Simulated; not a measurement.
# F6NaYCs2, PBE with spin-orbit coupling: a self-consistent calculation at fixed positions

Program: an electronic-structure code (development build), plane waves with its own PAW datasets. The cell is a known structure type with other elements put in, then strained and with its atoms displaced. It was generated, and needn't be a real material.

## Input

Lengths are in Å, energies in eV and positions fractional. Keys for the starting density, mixing and convergence are left out.

```yaml
crystal:
  lattice:
    - [0.005473, 4.429927, 4.415357]
    - [4.408265, 0.014127, 4.406703]
    - [4.418293, 4.431302, 0.004098]
  atoms:
    - { symbol: F, position: [0.726001, 0.258458, 0.242374] }
    - { symbol: F, position: [0.2527, 0.741194, 0.243136] }
    - { symbol: F, position: [0.24431, 0.751535, 0.781617] }
    - { symbol: F, position: [0.732671, 0.243347, 0.804609] }
    - { symbol: F, position: [0.24926, 0.249201, 0.725893] }
    - { symbol: F, position: [0.746061, 0.69987, 0.264676] }
    - { symbol: Na, position: [0.534603, 0.460639, 0.494831] }
    - { symbol: "Y", position: [0.964514, 0.022489, 0.028044] }
    - { symbol: Cs, position: [0.235555, 0.241942, 0.25515] }
    - { symbol: Cs, position: [0.763706, 0.750285, 0.781766] }
kpoints:
  mp_grid: { grid: [4, 4, 4], shift: [0.0, 0.5, 0.0] }
magnetization:
  noncollinear: true
  spin_orbit: true
scf:
  occupations: { method: fermi_dirac, width: 0.0371 }
hamiltonian:
  pseudopotentials: { kind: paw_fr }
  xc: pbe
basis:
  ecutwfc: 420
```

## Result

- Free energy: -21551.2069 eV per cell, -2155.1207 eV per atom (its zero depends on the PAW datasets)
- Energy extrapolated to zero smearing: -21551.2069 eV per cell
- Valence electrons: 80
- k-points at the start of the run: 32
- Spin: spinor wavefunctions, with every site's spin moment under 0.01 μB

Electrons near each atom are the smooth valence density's integral over a sphere (radii in Å: F 0.96, Na 1.40, Y 1.40, Cs 1.40). The spheres may overlap, only waves up to 11 Å⁻¹ are summed, and the values aren't ionic charges.

| Atom | Electrons |
|---|---|
| F 1 | 6.78 |
| F 2 | 6.71 |
| F 3 | 6.69 |
| F 4 | 6.76 |
| F 5 | 6.70 |
| F 6 | 6.72 |
| Na 7 | 8.75 |
| Y 8 | 9.20 |
| Cs 9 | 6.72 |
| Cs 10 | 6.72 |

Long-wave Fourier components of the smooth valence density, as its integral over the cell times exp(-iG·r), in electrons:

| h k l | d, Å | Re | Im |
|---|---|---|---|
| 1 1 1 | 5.106 | 1.09 | -1.23 |
| 0 0 1 | 5.100 | 3.47 | -2.26 |
| 1 0 0 | 5.098 | -0.60 | 3.18 |
| 0 1 0 | 5.085 | -1.85 | -3.18 |
| 1 0 1 | 4.423 | 17.2 | 2.22 |
| 0 1 1 | 4.410 | 16.3 | 3.28 |
| 1 1 0 | 4.409 | 17.5 | 0.32 |
| 1 1 2 | 3.129 | 7.90 | 3.71 |
| 2 1 1 | 3.127 | 7.08 | -2.35 |
| 1 0 -1 | 3.120 | 6.46 | 1.63 |
| 0 1 -1 | 3.118 | 8.04 | -0.60 |
| 1 -1 0 | 3.118 | 6.25 | -4.24 |
| 1 2 1 | 3.116 | 7.71 | -3.17 |
| 2 1 2 | 2.670 | 1.34 | 0.86 |

This state isn't known to be the ground state.
